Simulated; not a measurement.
# B3I, r2SCAN: a self-consistent calculation at fixed positions

Program: an electronic-structure code (development build), plane waves with its own PAW datasets. The cell is a known structure type with other elements put in, at an estimated volume. It was generated, and needn't be a real material.

## Input

Lengths are in Å, energies in eV and positions fractional. Keys for the starting density, mixing and convergence are left out.

```yaml
crystal:
  lattice:
    - [3.924508, 0.0, 0.0]
    - [0.0, 3.924508, 0.0]
    - [0.0, 0.0, 3.924508]
  atoms:
    - { symbol: B, position: [0.0, 0.5, 0.5] }
    - { symbol: B, position: [0.5, 0.0, 0.5] }
    - { symbol: B, position: [0.5, 0.5, 0.0] }
    - { symbol: I, position: [0.0, 0.0, 0.0] }
kpoints:
  mp_grid: { grid: [5, 5, 5], shift: [0.0, 0.0, 0.0] }
magnetization:
  spin_polarized: false
scf:
  occupations: { method: fermi_dirac }
  lower_state_search: "off"
hamiltonian:
  pseudopotentials: { kind: paw }
  xc: r2scan
basis:
  ecutwfc: 500
```

## Result

- Free energy: -7985.8754 eV per cell, -1996.4689 eV per atom (its zero depends on the PAW datasets)
- Energy extrapolated to zero smearing: -7985.8507 eV per cell
- Valence electrons: 26
- k-points at the start of the run: 10
- Spin: not polarised

Electrons near each atom are the smooth valence density's integral over a sphere (radii in Å: B 1.15, I 1.40). The spheres may overlap, only waves up to 11 Å⁻¹ are summed, and the values aren't ionic charges.

| Atom | Electrons |
|---|---|
| B 1 | 2.12 |
| B 2 | 2.12 |
| B 3 | 2.12 |
| I 4 | 15.01 |

Long-wave Fourier components of the smooth valence density, as its integral over the cell times exp(-iG·r), in electrons:

| h k l | d, Å | Re | Im |
|---|---|---|---|
| 0 0 1 | 3.925 | 10.3 | 0.00 |
| 0 1 0 | 3.925 | 10.3 | 0.00 |
| 1 0 0 | 3.925 | 10.3 | 0.00 |
| 0 1 1 | 2.775 | 8.34 | 0.00 |
| 0 1 -1 | 2.775 | 8.34 | 0.00 |
| 1 0 1 | 2.775 | 8.34 | 0.00 |
| 1 0 -1 | 2.775 | 8.34 | 0.00 |
| 1 1 0 | 2.775 | 8.34 | 0.00 |
| 1 -1 0 | 2.775 | 8.34 | 0.00 |
| 1 1 1 | 2.266 | 9.34 | 0.00 |
| 1 1 -1 | 2.266 | 9.34 | 0.00 |
| 1 -1 1 | 2.266 | 9.34 | 0.00 |
| 1 -1 -1 | 2.266 | 9.34 | 0.00 |
| 0 0 2 | 1.962 | 7.25 | 0.00 |

This state isn't known to be the ground state.
